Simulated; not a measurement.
# CaSb2O6, r2SCAN: a self-consistent calculation at fixed positions

Program: an electronic-structure code (development build), plane waves with its own PAW datasets. The cell matches entry 2009656 of the Crystallography Open Database, at 0.990 times its volume per atom.

## Input

Lengths are in Å, energies in eV and positions fractional. Keys for the starting density, mixing and convergence are left out.

```yaml
crystal:
  lattice:
    - [5.22279038, 0.0, 0.0]
    - [-2.61139519, 4.52307301, 0.0]
    - [0.0, 0.0, 5.00512844]
  atoms:
    - { symbol: Ca, position: [0.0, 0.0, 0.0] }
    - { symbol: Sb, position: [0.33333, 0.66667, 0.5] }
    - { symbol: Sb, position: [0.66667, 0.33333, 0.5] }
    - { symbol: O, position: [0.373, 0.0, 0.2899] }
    - { symbol: O, position: [0.0, 0.373, 0.2899] }
    - { symbol: O, position: [0.627, 0.627, 0.2899] }
    - { symbol: O, position: [0.0, 0.627, 0.7101] }
    - { symbol: O, position: [0.627, 0.0, 0.7101] }
    - { symbol: O, position: [0.373, 0.373, 0.7101] }
kpoints:
  mp_grid: { grid: [4, 4, 4], shift: [0.0, 0.0, 0.0] }
magnetization:
  spin_polarized: false
scf:
  occupations: { method: gaussian, width: 0.26 }
  lower_state_search: "off"
hamiltonian:
  pseudopotentials: { kind: paw }
  xc: r2scan
basis:
  ecutwfc: 500
```

## Result

- Free energy: -18234.2267 eV per cell, -2026.0252 eV per atom (its zero depends on the PAW datasets)
- Energy extrapolated to zero smearing: -18234.2267 eV per cell
- Valence electrons: 76
- k-points at the start of the run: 13
- Spin: not polarised

Electrons near each atom are the smooth valence density's integral over a sphere (radii in Å: Ca 1.40, Sb 1.40, O 0.95). The spheres may overlap, only waves up to 11 Å⁻¹ are summed, and the values aren't ionic charges.

| Atom | Electrons |
|---|---|
| Ca 1 | 8.39 |
| Sb 2 | 14.22 |
| Sb 3 | 14.22 |
| O 4 | 5.85 |
| O 5 | 5.85 |
| O 6 | 5.85 |
| O 7 | 5.85 |
| O 8 | 5.85 |
| O 9 | 5.85 |

Long-wave Fourier components of the smooth valence density, as its integral over the cell times exp(-iG·r), in electrons:

| h k l | d, Å | Re | Im |
|---|---|---|---|
| 0 0 1 | 5.005 | -23.9 | 0.00 |
| 0 1 0 | 4.523 | -8.13 | 0.00 |
| 1 0 0 | 4.523 | -8.13 | 0.00 |
| 1 -1 0 | 4.523 | -8.13 | 0.00 |
| 0 1 1 | 3.356 | 16.4 | 0.00 |
| 0 1 -1 | 3.356 | 16.4 | 0.00 |
| 1 0 1 | 3.356 | 16.4 | 0.00 |
| 1 0 -1 | 3.356 | 16.4 | 0.00 |
| 1 -1 1 | 3.356 | 16.4 | 0.00 |
| 1 -1 -1 | 3.356 | 16.4 | 0.00 |
| 1 1 0 | 2.611 | 8.77 | 0.00 |
| 1 -2 0 | 2.611 | 8.77 | 0.00 |
| 2 -1 0 | 2.611 | 8.77 | 0.00 |
| 0 0 2 | 2.503 | -0.82 | 0.00 |

This state isn't known to be the ground state.
